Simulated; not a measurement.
# FAl, a composed functional: a self-consistent calculation at fixed positions

Program: an electronic-structure code (development build), plane waves with its own PAW datasets. The cell is a known structure type with other elements put in, at an estimated volume. It was generated, and needn't be a real material.

## Input

Lengths are in Å, energies in eV and positions fractional. Keys for the starting density, mixing and convergence are left out.

```yaml
crystal:
  lattice:
    - [0.0, 2.994875, 2.994875]
    - [2.994875, 0.0, 2.994875]
    - [2.994875, 2.994875, 0.0]
  atoms:
    - { symbol: F, position: [0.5, 0.5, 0.5] }
    - { symbol: Al, position: [0.0, 0.0, 0.0] }
kpoints:
  mp_grid: { grid: [5, 5, 5], shift: [0.0, 0.0, 0.0] }
magnetization:
  spin_polarized: false
scf:
  occupations: { method: fermi_dirac }
  lower_state_search: "off"
hamiltonian:
  pseudopotentials: { kind: paw }
  xc: { exchange: { rpbe: 0.11, pbe: 0.89 }, correlation: lyp }
basis:
  ecutwfc: 420
```

## Result

- Free energy: -1347.6575 eV per cell, -673.8287 eV per atom (its zero depends on the PAW datasets)
- Energy extrapolated to zero smearing: -1347.6575 eV per cell
- Valence electrons: 10
- k-points at the start of the run: 10
- Spin: not polarised

Electrons near each atom are the smooth valence density's integral over a sphere (radii in Å: F 0.96, Al 1.40). The spheres may overlap, only waves up to 11 Å⁻¹ are summed, and the values aren't ionic charges.

| Atom | Electrons |
|---|---|
| F 1 | 6.59 |
| Al 2 | 1.43 |

Long-wave Fourier components of the smooth valence density, as the integral over the cell of the density times exp(-iG·r), in electrons:

| h k l | d, Å | Re | Im |
|---|---|---|---|
| 0 0 1 | 3.458 | -5.23 | 0.00 |
| 0 1 0 | 3.458 | -5.23 | 0.00 |
| 1 0 0 | 3.458 | -5.23 | 0.00 |
| 1 1 1 | 3.458 | -5.23 | 0.00 |
| 0 1 1 | 2.995 | 6.01 | 0.00 |
| 1 0 1 | 2.995 | 6.01 | 0.00 |
| 1 1 0 | 2.995 | 6.01 | 0.00 |
| 1 2 1 | 2.118 | 4.21 | 0.00 |
| 2 1 1 | 2.118 | 4.21 | 0.00 |
| 0 1 -1 | 2.118 | 4.21 | 0.00 |
| 1 0 -1 | 2.118 | 4.21 | 0.00 |
| 1 1 2 | 2.118 | 4.21 | 0.00 |
| 1 -1 0 | 2.118 | 4.21 | 0.00 |
| 1 1 -1 | 1.806 | -3.50 | 0.00 |

This state isn't known to be the ground state.
